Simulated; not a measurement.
# Ag6Zr6, a composed functional: a self-consistent calculation at fixed positions

Program: an electronic-structure code (development build), plane waves with its own PAW datasets. The cell is a slab in vacuum. It was generated, and needn't be a real material.

## Input

Lengths are in Å, energies in eV and positions fractional. Keys for the starting density, mixing and convergence are left out.

```yaml
crystal:
  lattice:
    - [3.473234, 0.0, 0.0]
    - [0.074806, 7.451146, 0.0]
    - [0.0, 0.0, 25.00149826]
  atoms:
    - { symbol: Ag, position: [0.498883, 0.087776, 0.33997963] }
    - { symbol: Ag, position: [0.439384, 0.86518, 0.45918259] }
    - { symbol: Ag, position: [0.444757, 0.656628, 0.57843622] }
    - { symbol: Ag, position: [0.053492, 0.815894, 0.38359557] }
    - { symbol: Ag, position: [0.974465, 0.572619, 0.49084971] }
    - { symbol: Ag, position: [0.97602, 0.370983, 0.60463738] }
    - { symbol: Zr, position: [0.495401, 0.494336, 0.41084269] }
    - { symbol: Zr, position: [0.499214, 0.26837, 0.52737861] }
    - { symbol: Zr, position: [0.434747, 0.048603, 0.63651085] }
    - { symbol: Zr, position: [0.006419, 0.131507, 0.43267152] }
    - { symbol: Zr, position: [0.988941, 0.971217, 0.54468761] }
    - { symbol: Zr, position: [0.943943, 0.711464, 0.66002038] }
kpoints:
  mp_grid: { grid: [5, 3, 1], shift: [0.0, 0.5, 0.0] }
magnetization:
  spin_polarized: false
scf:
  occupations: { method: fermi_dirac }
  lower_state_search: "off"
hamiltonian:
  pseudopotentials: { kind: paw }
  xc: { exchange: r2scan, correlation: pbe }
efield:
  axis: 3
  dipole_correction: true
  amplitude: 0.164
basis:
  ecutwfc: 500
```

## Result

- Free energy: -70781.1995 eV per cell, -5898.4333 eV per atom (its zero depends on the PAW datasets)
- Energy extrapolated to zero smearing: -70781.0599 eV per cell
- Valence electrons: 186
- k-points at the start of the run: 8
- Spin: not polarised

Electrons near each atom are the smooth valence density's integral over a sphere (radii in Å: Ag 1.40, Zr 1.40). The spheres may overlap, only waves up to 11 Å⁻¹ are summed, and the values aren't ionic charges.

| Atom | Electrons |
|---|---|
| Ag 1 | 18.00 |
| Ag 2 | 18.52 |
| Ag 3 | 18.30 |
| Ag 4 | 18.31 |
| Ag 5 | 18.29 |
| Ag 6 | 18.27 |
| Zr 7 | 9.89 |
| Zr 8 | 10.15 |
| Zr 9 | 9.96 |
| Zr 10 | 10.11 |
| Zr 11 | 10.18 |
| Zr 12 | 9.93 |

Long-wave Fourier components of the smooth valence density, as its integral over the cell times exp(-iG·r), in electrons:

| h k l | d, Å | Re | Im |
|---|---|---|---|
| 0 0 1 | 25.002 | -151 | -0.88 |
| 0 0 2 | 12.501 | 70.1 | 0.25 |
| 0 0 3 | 8.334 | 4.21 | 1.68 |
| 0 1 0 | 7.451 | 9.43 | 20.1 |
| 0 1 1 | 7.141 | -2.72 | -38.5 |
| 0 1 -1 | 7.141 | -1.55 | 2.69 |
| 0 1 2 | 6.400 | -17.6 | 39.7 |
| 0 1 -2 | 6.400 | -6.68 | -14.8 |
| 0 0 4 | 6.250 | -35.1 | -2.42 |
| 0 1 3 | 5.555 | 33.6 | -24.0 |
| 0 1 -3 | 5.555 | 3.28 | 11.8 |
| 0 0 5 | 5.000 | 24.5 | -0.82 |
| 0 1 4 | 4.789 | -27.5 | 3.67 |
| 0 1 -4 | 4.789 | 8.66 | -1.93 |

This state isn't known to be the ground state.
